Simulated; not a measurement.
# Rh6B2Tb2, r2SCAN: a self-consistent calculation at fixed positions

Program: an electronic-structure code (development build), plane waves with its own PAW datasets. The cell is strained, with displaced atoms. It was generated, and needn't be a real material.

## Input

Lengths are in Å, energies in eV and positions fractional. Keys for the starting density, mixing and convergence are left out.

```yaml
crystal:
  lattice:
    - [7.961474, -0.132283, 0.142457]
    - [-0.066141, 4.18457, 0.063771]
    - [0.071228, 0.063771, 4.033653]
  atoms:
    - { symbol: Rh, position: [0.977892, 0.510851, 0.494783] }
    - { symbol: Rh, position: [0.50742, 0.496076, 0.48934] }
    - { symbol: Rh, position: [0.257972, 0.995347, 0.525073] }
    - { symbol: Rh, position: [0.757803, 0.98467, 0.513642] }
    - { symbol: Rh, position: [0.251484, 0.537373, 0.00023] }
    - { symbol: Rh, position: [0.751911, 0.509725, 0.995881] }
    - { symbol: B, position: [0.256843, 0.491933, 0.53124] }
    - { symbol: B, position: [0.740136, 0.498366, 0.513945] }
    - { symbol: Tb, position: [0.980498, 0.020146, 0.008536] }
    - { symbol: Tb, position: [0.50395, 0.991134, 0.990426] }
kpoints:
  mp_grid: { grid: [3, 4, 5], shift: [0.5, 0.5, 0.0] }
magnetization:
  spin_polarized: false
scf:
  occupations: { method: fermi_dirac }
  lower_state_search: standard
hamiltonian:
  pseudopotentials: { kind: paw }
  xc: r2scan
basis:
  ecutwfc: 500
```

## Result

- Free energy: -58712.8853 eV per cell, -5871.2885 eV per atom (its zero depends on the PAW datasets)
- Energy extrapolated to zero smearing: -58712.7878 eV per cell
- Valence electrons: 146
- k-points at the start of the run: 30
- Spin: not polarised

Electrons near each atom are the smooth valence density's integral over a sphere (radii in Å: Rh 1.40, B 1.15, Tb 1.40). The spheres may overlap, only waves up to 11 Å⁻¹ are summed, and the values aren't ionic charges.

| Atom | Electrons |
|---|---|
| Rh 1 | 16.77 |
| Rh 2 | 16.90 |
| Rh 3 | 16.60 |
| Rh 4 | 16.79 |
| Rh 5 | 16.71 |
| Rh 6 | 16.87 |
| B 7 | 3.62 |
| B 8 | 4.16 |
| Tb 9 | 17.10 |
| Tb 10 | 17.08 |

Long-wave Fourier components of the smooth valence density, as its integral over the cell times exp(-iG·r), in electrons:

| h k l | d, Å | Re | Im |
|---|---|---|---|
| 1 0 0 | 7.955 | -0.51 | 5.49 |
| 0 1 0 | 4.181 | -1.72 | 5.03 |
| 0 0 1 | 4.030 | -1.64 | 2.86 |
| 2 0 0 | 3.977 | -2.69 | 8.13 |
| 1 -1 0 | 3.753 | -1.23 | 0.49 |
| 1 1 0 | 3.651 | 1.39 | -1.99 |
| 1 0 1 | 3.649 | 1.13 | -1.66 |
| 1 0 -1 | 3.544 | -0.67 | 0.62 |
| 0 1 1 | 2.949 | 4.34 | 3.63 |
| 2 -1 0 | 2.931 | 4.16 | 6.62 |
| 2 0 1 | 2.884 | 3.94 | -5.36 |
| 0 1 -1 | 2.857 | 4.66 | -2.36 |
| 2 1 0 | 2.835 | 3.94 | -2.62 |
| 2 0 -1 | 2.781 | 3.89 | 2.72 |

This state isn't known to be the ground state.
